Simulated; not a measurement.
# Cs2Zr2Cu2Se5, revPBE: a self-consistent calculation at fixed positions

Program: an electronic-structure code (development build), plane waves with its own PAW datasets. The cell is a crystal's, with a point defect. It was generated, and needn't be a real material.

## Input

Lengths are in Å, energies in eV and positions fractional. Keys for the starting density, mixing and convergence are left out.

```yaml
crystal:
  lattice:
    - [3.849575, 0.192507, 0.059594]
    - [1.534127, -7.536122, 0.17994]
    - [-0.15597, 0.193638, -9.938249]
  atoms:
    - { symbol: Cs, position: [0.725256, 0.540854, 0.733311] }
    - { symbol: Cs, position: [0.31414, 0.521215, 0.278696] }
    - { symbol: Zr, position: [0.039776, 0.006231, 0.996313] }
    - { symbol: Zr, position: [0.971196, 0.013616, 0.491268] }
    - { symbol: Cu, position: [0.458877, 0.07344, 0.749038] }
    - { symbol: Cu, position: [0.505244, 0.907011, 0.24398] }
    - { symbol: Se, position: [0.389772, 0.216366, 0.920638] }
    - { symbol: Se, position: [0.515911, 0.818913, 0.45187] }
    - { symbol: Se, position: [0.604026, 0.747266, 0.044782] }
    - { symbol: Se, position: [0.366191, 0.222066, 0.546947] }
    - { symbol: Se, position: [0.924706, 0.129037, 0.265958] }
kpoints:
  mp_grid: { grid: [5, 3, 2], shift: [0.0, 0.0, 0.0] }
magnetization:
  spin_polarized: false
scf:
  occupations: { method: fermi_dirac }
  lower_state_search: "off"
hamiltonian:
  pseudopotentials: { kind: paw }
  xc: revpbe
basis:
  ecutwfc: 420
```

## Result

- Free energy: -60363.7419 eV per cell, -5487.6129 eV per atom (its zero depends on the PAW datasets)
- Energy extrapolated to zero smearing: -60363.6867 eV per cell
- Valence electrons: 160
- k-points at the start of the run: 16
- Spin: not polarised

Electrons near each atom are the smooth valence density's integral over a sphere (radii in Å: Cs 1.40, Zr 1.40, Cu 1.40, Se 1.40). The spheres may overlap, only waves up to 11 Å⁻¹ are summed, and the values aren't ionic charges.

| Atom | Electrons |
|---|---|
| Cs 1 | 6.72 |
| Cs 2 | 6.76 |
| Zr 3 | 9.94 |
| Zr 4 | 10.43 |
| Cu 5 | 18.95 |
| Cu 6 | 18.90 |
| Se 7 | 15.64 |
| Se 8 | 15.56 |
| Se 9 | 15.16 |
| Se 10 | 15.35 |
| Se 11 | 15.25 |

Long-wave Fourier components of the smooth valence density, as its integral over the cell times exp(-iG·r), in electrons:

| h k l | d, Å | Re | Im |
|---|---|---|---|
| 0 0 1 | 9.928 | -4.29 | -12.6 |
| 0 1 0 | 7.598 | 60.0 | -8.23 |
| 0 1 -1 | 6.159 | -29.7 | 12.7 |
| 0 1 1 | 5.917 | 20.6 | -4.24 |
| 0 0 2 | 4.964 | 0.95 | 7.84 |
| 0 1 -2 | 4.237 | -10.6 | 2.42 |
| 0 1 2 | 4.079 | 1.53 | 13.1 |
| 1 0 0 | 3.810 | -48.4 | -6.55 |
| 0 2 0 | 3.799 | -5.77 | -15.9 |
| 1 1 0 | 3.630 | -34.9 | -17.4 |
| 0 2 -1 | 3.599 | -25.6 | -7.27 |
| 1 0 -1 | 3.585 | -10.7 | 14.5 |
| 1 0 1 | 3.529 | 11.6 | -5.43 |
| 0 2 1 | 3.500 | 18.0 | -6.11 |

This state isn't known to be the ground state.
